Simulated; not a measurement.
# O6NiMoSr2, B3LYP: a self-consistent calculation at fixed positions

Program: an electronic-structure code (development build), plane waves with its own PAW datasets. The cell is strained, with displaced atoms. It was generated, and needn't be a real material.

## Input

Lengths are in Å, energies in eV and positions fractional. Keys for the starting density, mixing and convergence are left out.

```yaml
crystal:
  lattice:
    - [0.05889, 5.421537, 0.002619]
    - [5.594947, 0.05889, 0.029468]
    - [2.805955, 2.738351, -3.955435]
  atoms:
    - { symbol: O, position: [0.220689, 0.223794, 0.545017] }
    - { symbol: O, position: [0.739123, 0.777587, 0.483287] }
    - { symbol: Ni, position: [0.491153, 0.528683, 0.015538] }
    - { symbol: Mo, position: [0.017382, 0.017062, 0.975281] }
    - { symbol: Sr, position: [0.768723, 0.235752, 0.518117] }
    - { symbol: Sr, position: [0.288086, 0.769313, 0.490593] }
    - { symbol: O, position: [0.24116, 0.284905, 0.978474] }
    - { symbol: O, position: [0.243649, 0.78056, 0.044313] }
    - { symbol: O, position: [0.753421, 0.747316, 0.988515] }
    - { symbol: O, position: [0.71509, 0.236284, 0.994881] }
kpoints:
  mp_grid: { grid: [2, 2, 3], shift: [0, 0, 0] }
magnetization:
  spin_polarized: false
scf:
  occupations: { method: fermi_dirac, width: 0.1257 }
hamiltonian:
  pseudopotentials: { kind: paw }
  xc: b3lyp
basis:
  ecutwfc: 420
```

## Result

The hybrid ran on the mesh above. Its free energy and density were then corrected to a 4×4×5 mesh, by adding the change that a BLYP run showed between the two meshes.

- Free energy: -21347.4947 eV per cell, -2134.7495 eV per atom (its zero depends on the PAW datasets)
- Valence electrons: 88
- k-points at the start of the run: 8
- Spin: not polarised

Electrons near each atom are the smooth valence density's integral over a sphere (radii in Å: O 0.95, Ni 1.38, Mo 1.40, Sr 1.40). The spheres may overlap, only waves up to 11 Å⁻¹ are summed, and the values aren't ionic charges.

| Atom | Electrons |
|---|---|
| O 1 | 5.92 |
| O 2 | 5.75 |
| Ni 3 | 18.19 |
| Mo 4 | 13.98 |
| Sr 5 | 8.06 |
| Sr 6 | 8.10 |
| O 7 | 5.74 |
| O 8 | 5.85 |
| O 9 | 5.79 |
| O 10 | 5.74 |

Long-wave Fourier components of the smooth valence density, as its integral over the cell times exp(-iG·r), in electrons:

| h k l | d, Å | Re | Im |
|---|---|---|---|
| 0 1 0 | 4.596 | -1.69 | 1.80 |
| 0 1 1 | 4.551 | -2.67 | 3.95 |
| 1 0 0 | 4.479 | -6.22 | -1.64 |
| 1 0 1 | 4.476 | -6.18 | 1.28 |
| 0 0 1 | 3.971 | 22.3 | 1.04 |
| 1 1 1 | 3.935 | 21.7 | -1.49 |
| 1 -1 0 | 3.852 | 22.0 | 6.08 |
| 1 1 0 | 2.806 | 19.4 | -4.42 |
| 0 2 1 | 2.797 | 19.5 | -4.95 |
| 1 1 2 | 2.784 | 17.6 | -7.41 |
| 1 -1 1 | 2.774 | 19.3 | 2.25 |
| 1 -1 -1 | 2.756 | 19.3 | -2.25 |
| 2 0 1 | 2.710 | 19.2 | -4.21 |
| 0 1 -1 | 2.403 | -11.6 | -0.59 |

This state isn't known to be the ground state.
